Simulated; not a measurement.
# Ge2CaAl2, r2SCAN with spin-orbit coupling: a self-consistent calculation at fixed positions

Program: an electronic-structure code (development build), plane waves with its own PAW datasets. The cell is a known structure type with other elements put in, then strained and with its atoms displaced. It was generated, and needn't be a real material.

## Input

Lengths are in Å, energies in eV and positions fractional. Keys for the starting density, mixing and convergence are left out.

```yaml
crystal:
  lattice:
    - [-0.011477, 4.343105, 0.002683]
    - [4.383492, -0.011477, 0.043564]
    - [2.129923, 2.16236, -5.557706]
  atoms:
    - { symbol: Ge, position: [0.35116, 0.399308, 0.232628] }
    - { symbol: Ge, position: [0.576501, 0.640881, 0.771893] }
    - { symbol: Ca, position: [0.002976, 0.951483, 0.029505] }
    - { symbol: Al, position: [0.757077, 0.249886, 0.466324] }
    - { symbol: Al, position: [0.280407, 0.753401, 0.532288] }
kpoints:
  mp_grid: { grid: [5, 5, 3], shift: [0.0, 0.0, 0.0] }
magnetization:
  noncollinear: true
  spin_orbit: true
scf:
  occupations: { method: gaussian, width: 0.0131 }
hamiltonian:
  pseudopotentials: { kind: paw_fr }
  xc: r2scan
basis:
  ecutwfc: 500
```

## Result

- Free energy: -11502.5720 eV per cell, -2300.5144 eV per atom (its zero depends on the PAW datasets)
- Energy extrapolated to zero smearing: -11502.5719 eV per cell
- Valence electrons: 44
- k-points at the start of the run: 38
- Spin: spinor wavefunctions, with every site's spin moment under 0.01 μB

Electrons near each atom are the smooth valence density's integral over a sphere (radii in Å: Ge 1.40, Ca 1.40, Al 1.40). The spheres may overlap, only waves up to 11 Å⁻¹ are summed, and the values aren't ionic charges.

| Atom | Electrons |
|---|---|
| Ge 1 | 13.14 |
| Ge 2 | 13.17 |
| Ca 3 | 8.38 |
| Al 4 | 2.08 |
| Al 5 | 2.11 |

Long-wave Fourier components of the smooth valence density, as its integral over the cell times exp(-iG·r), in electrons:

| h k l | d, Å | Re | Im |
|---|---|---|---|
| 0 0 1 | 5.580 | 7.24 | -1.55 |
| 0 1 0 | 4.107 | -9.59 | 4.20 |
| 0 1 1 | 4.052 | -10.9 | 3.26 |
| 1 0 0 | 4.049 | -9.96 | -3.96 |
| 1 0 1 | 4.046 | -8.82 | -5.04 |
| 1 -1 0 | 3.093 | 22.8 | 5.15 |
| 1 1 1 | 3.077 | 24.3 | 2.45 |
| 0 1 -1 | 2.865 | 16.1 | 1.27 |
| 1 0 -1 | 2.827 | 15.2 | 3.39 |
| 1 0 2 | 2.823 | 15.1 | 0.22 |
| 0 1 2 | 2.809 | 15.5 | -1.89 |
| 0 0 2 | 2.790 | -12.7 | -1.37 |
| 1 -1 1 | 2.720 | 6.14 | -2.17 |
| 1 1 0 | 2.712 | 7.22 | 1.54 |

This state isn't known to be the ground state.
